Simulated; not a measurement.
# GeMg2S4Ba, HSE06: a self-consistent calculation at fixed positions

Program: an electronic-structure code (development build), plane waves with its own PAW datasets. The cell is a known structure type with other elements put in, at an estimated volume. It was generated, and needn't be a real material.

## Input

Lengths are in Å, energies in eV and positions fractional. Keys for the starting density, mixing and convergence are left out.

```yaml
crystal:
  lattice:
    - [-3.349089, 3.349089, 3.932285]
    - [3.349089, -3.349089, 3.932285]
    - [3.349089, 3.349089, -3.932285]
  atoms:
    - { symbol: Ge, position: [0.5, 0.5, 0.0] }
    - { symbol: Mg, position: [0.75, 0.25, 0.5] }
    - { symbol: Mg, position: [0.25, 0.75, 0.5] }
    - { symbol: S, position: [0.5323, 0.5323, 0.3766] }
    - { symbol: S, position: [0.4677, 0.8443, 0.0] }
    - { symbol: S, position: [0.1557, 0.1557, 0.6234] }
    - { symbol: S, position: [0.8443, 0.4677, 0.0] }
    - { symbol: Ba, position: [0.0, 0.0, 0.0] }
kpoints:
  mp_grid: { grid: [2, 2, 2], shift: [0, 0, 0] }
magnetization:
  spin_polarized: false
scf:
  occupations: { method: fermi_dirac }
hamiltonian:
  pseudopotentials: { kind: paw }
  xc: hse06
basis:
  ecutwfc: 420
```

## Result

The hybrid ran on the mesh above. Its free energy and density were then corrected to a 4×4×4 mesh, by adding the change that a PBE run showed between the two meshes.

- Free energy: -17715.8616 eV per cell, -2214.4827 eV per atom (its zero depends on the PAW datasets)
- Valence electrons: 68
- k-points at the start of the run: 4
- Spin: not polarised

Electrons near each atom are the smooth valence density's integral over a sphere (radii in Å: Ge 1.40, Mg 1.40, S 1.32, Ba 1.40). The spheres may overlap, only waves up to 11 Å⁻¹ are summed, and the values aren't ionic charges.

| Atom | Electrons |
|---|---|
| Ge 1 | 13.64 |
| Mg 2 | 8.95 |
| Mg 3 | 8.95 |
| S 4 | 5.50 |
| S 5 | 5.50 |
| S 6 | 5.50 |
| S 7 | 5.50 |
| Ba 8 | 7.39 |

Long-wave Fourier components of the smooth valence density, as its integral over the cell times exp(-iG·r), in electrons:

| h k l | d, Å | Re | Im |
|---|---|---|---|
| 0 1 0 | 5.099 | -9.19 | 0.00 |
| 0 1 -1 | 5.099 | -9.19 | 0.00 |
| 1 0 0 | 5.099 | -9.19 | 0.00 |
| 1 0 -1 | 5.099 | -9.19 | 0.00 |
| 0 0 1 | 4.736 | 3.62 | 0.00 |
| 1 -1 0 | 4.736 | 3.62 | 0.00 |
| 1 1 -1 | 3.932 | -5.42 | 0.00 |
| 1 -1 1 | 3.349 | 20.0 | 0.00 |
| 1 -1 -1 | 3.349 | 20.0 | 0.00 |
| 0 2 -1 | 3.026 | 26.6 | 8.60 |
| 1 1 0 | 3.026 | 26.6 | -8.60 |
| 1 1 -2 | 3.026 | 26.6 | -8.60 |
| 2 0 -1 | 3.026 | 26.6 | 8.60 |
| 0 1 1 | 2.799 | -4.83 | 5.10 |

This state isn't known to be the ground state.
